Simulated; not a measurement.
# S6Lu3Cs3, r2SCAN: a self-consistent calculation at fixed positions

Program: an electronic-structure code (development build), plane waves with its own PAW datasets. The cell is a slab in vacuum. It was generated, and needn't be a real material.

## Input

Lengths are in Å, energies in eV and positions fractional. Keys for the starting density, mixing and convergence are left out.

```yaml
crystal:
  lattice:
    - [7.962972, 0.0, 0.0]
    - [-0.87415, -3.752693, 0.0]
    - [0.0, 0.0, 26.80686691]
  atoms:
    - { symbol: S, position: [0.602007, 0.688432, 0.40779451] }
    - { symbol: S, position: [0.529168, 0.227521, 0.55348337] }
    - { symbol: S, position: [0.503242, 0.739172, 0.68291707] }
    - { symbol: S, position: [0.246756, 0.008936, 0.34246058] }
    - { symbol: S, position: [0.173929, 0.535856, 0.48623994] }
    - { symbol: S, position: [0.099417, 0.038908, 0.61632141] }
    - { symbol: Lu, position: [0.509173, 0.552921, 0.31708293] }
    - { symbol: Lu, position: [0.376268, 0.092119, 0.45457259] }
    - { symbol: Lu, position: [0.320355, 0.594884, 0.59466203] }
    - { symbol: Cs, position: [0.927442, 0.32794, 0.39760001] }
    - { symbol: Cs, position: [0.846298, 0.841034, 0.52646227] }
    - { symbol: Cs, position: [0.782705, 0.351155, 0.65236897] }
kpoints:
  mp_grid: { grid: [3, 5, 1], shift: [0.5, 0.0, 0.0] }
magnetization:
  spin_polarized: false
scf:
  occupations: { method: fermi_dirac }
  lower_state_search: "off"
hamiltonian:
  pseudopotentials: { kind: paw }
  xc: r2scan
efield:
  axis: 3
  dipole_correction: true
  amplitude: 0.119
basis:
  ecutwfc: 500
```

## Result

- Free energy: -66740.0125 eV per cell, -5561.6677 eV per atom (its zero depends on the PAW datasets)
- Energy extrapolated to zero smearing: -66739.9075 eV per cell
- Valence electrons: 138
- k-points at the start of the run: 8
- Spin: not polarised

Electrons near each atom are the smooth valence density's integral over a sphere (radii in Å: S 1.32, Lu 1.40, Cs 1.40). The spheres may overlap, only waves up to 11 Å⁻¹ are summed, and the values aren't ionic charges.

| Atom | Electrons |
|---|---|
| S 1 | 5.42 |
| S 2 | 5.41 |
| S 3 | 5.11 |
| S 4 | 5.25 |
| S 5 | 5.45 |
| S 6 | 5.41 |
| Lu 7 | 22.68 |
| Lu 8 | 22.72 |
| Lu 9 | 22.80 |
| Cs 10 | 6.74 |
| Cs 11 | 6.74 |
| Cs 12 | 6.75 |

Long-wave Fourier components of the smooth valence density, as the integral over the cell of the density times exp(-iG·r), in electrons:

| h k l | d, Å | Re | Im |
|---|---|---|---|
| 0 0 1 | 26.807 | -102 | -9.70 |
| 0 0 2 | 13.403 | 27.8 | 4.02 |
| 0 0 3 | 8.936 | 22.0 | 10.6 |
| 1 0 0 | 7.755 | -45.2 | -28.6 |
| 1 0 1 | 7.450 | 30.1 | 42.3 |
| 1 0 -1 | 7.450 | 26.1 | 9.89 |
| 1 0 2 | 6.713 | -2.26 | -32.4 |
| 1 0 -2 | 6.713 | 8.99 | -4.97 |
| 0 0 4 | 6.702 | -22.2 | -13.0 |
| 1 0 3 | 5.857 | -6.70 | 4.02 |
| 1 0 -3 | 5.857 | -23.4 | 10.3 |
| 0 0 5 | 5.361 | 1.11 | -6.26 |
| 1 0 4 | 5.071 | -4.23 | 17.1 |
| 1 0 -4 | 5.071 | 4.87 | -7.11 |

This state isn't known to be the ground state.
